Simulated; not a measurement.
# Sr2PdS3, PBE with spin-orbit coupling: a self-consistent calculation at fixed positions

Program: an electronic-structure code (development build), plane waves with its own PAW datasets. The cell is a known structure type with other elements put in, then strained and with its atoms displaced. It was generated, and needn't be a real material.

## Input

Lengths are in Å, energies in eV and positions fractional. Keys for the starting density, mixing and convergence are left out.

```yaml
crystal:
  lattice:
    - [0.001384, 3.98817, -0.08892]
    - [4.480726, 0.001551, 0.042523]
    - [2.17229, 2.15594, -6.908297]
  atoms:
    - { symbol: Sr, position: [0.350637, 0.343996, 0.305337] }
    - { symbol: Sr, position: [0.614631, 0.608978, 0.703213] }
    - { symbol: Pd, position: [0.010121, 0.020147, 0.003876], spin: 1, spin_axis: [0.2875, 0.28533, -0.91429] }
    - { symbol: S, position: [0.031787, 0.523096, 0.015854] }
    - { symbol: S, position: [0.098866, 0.13827, 0.685273] }
    - { symbol: S, position: [0.867903, 0.837603, 0.302735] }
kpoints:
  mp_grid: { grid: [5, 4, 3], shift: [0.0, 0.5, 0.0] }
magnetization:
  noncollinear: true
  spin_orbit: true
scf:
  occupations: { method: fermi_dirac }
hamiltonian:
  pseudopotentials: { kind: paw_fr }
  xc: pbe
basis:
  ecutwfc: 420
```

## Result

- Free energy: -16777.7014 eV per cell, -2796.2836 eV per atom (its zero depends on the PAW datasets)
- Energy extrapolated to zero smearing: -16777.6949 eV per cell
- Valence electrons: 56
- k-points at the start of the run: 60
- Spin: spinor wavefunctions, with every site's spin moment under 0.01 μB

Electrons near each atom are the smooth valence density's integral over a sphere (radii in Å: Sr 1.40, Pd 1.40, S 1.32). The spheres may overlap, only waves up to 11 Å⁻¹ are summed, and the values aren't ionic charges.

| Atom | Electrons |
|---|---|
| Sr 1 | 8.20 |
| Sr 2 | 8.15 |
| Pd 3 | 17.99 |
| S 4 | 5.74 |
| S 5 | 5.60 |
| S 6 | 5.75 |

Long-wave Fourier components of the smooth valence density, as its integral over the cell times exp(-iG·r), in electrons:

| h k l | d, Å | Re | Im |
|---|---|---|---|
| 0 0 1 | 6.879 | 12.5 | -0.93 |
| 0 1 0 | 4.285 | 6.27 | -2.19 |
| 0 1 1 | 4.236 | 8.25 | -1.39 |
| 1 0 1 | 3.875 | 13.9 | -2.41 |
| 1 0 0 | 3.782 | 14.5 | -1.92 |
| 0 0 2 | 3.439 | 2.43 | -1.15 |
| 0 1 -1 | 3.236 | 12.4 | 0.26 |
| 0 1 2 | 3.174 | 13.1 | -1.06 |
| 1 0 2 | 3.078 | 18.1 | -2.91 |
| 1 1 1 | 2.980 | 22.6 | 1.83 |
| 1 -1 0 | 2.975 | 23.2 | 0.73 |
| 1 0 -1 | 2.942 | 17.5 | 0.09 |
| 1 -1 1 | 2.779 | 3.27 | 0.82 |
| 1 1 2 | 2.756 | 1.56 | -2.90 |

This state isn't known to be the ground state.
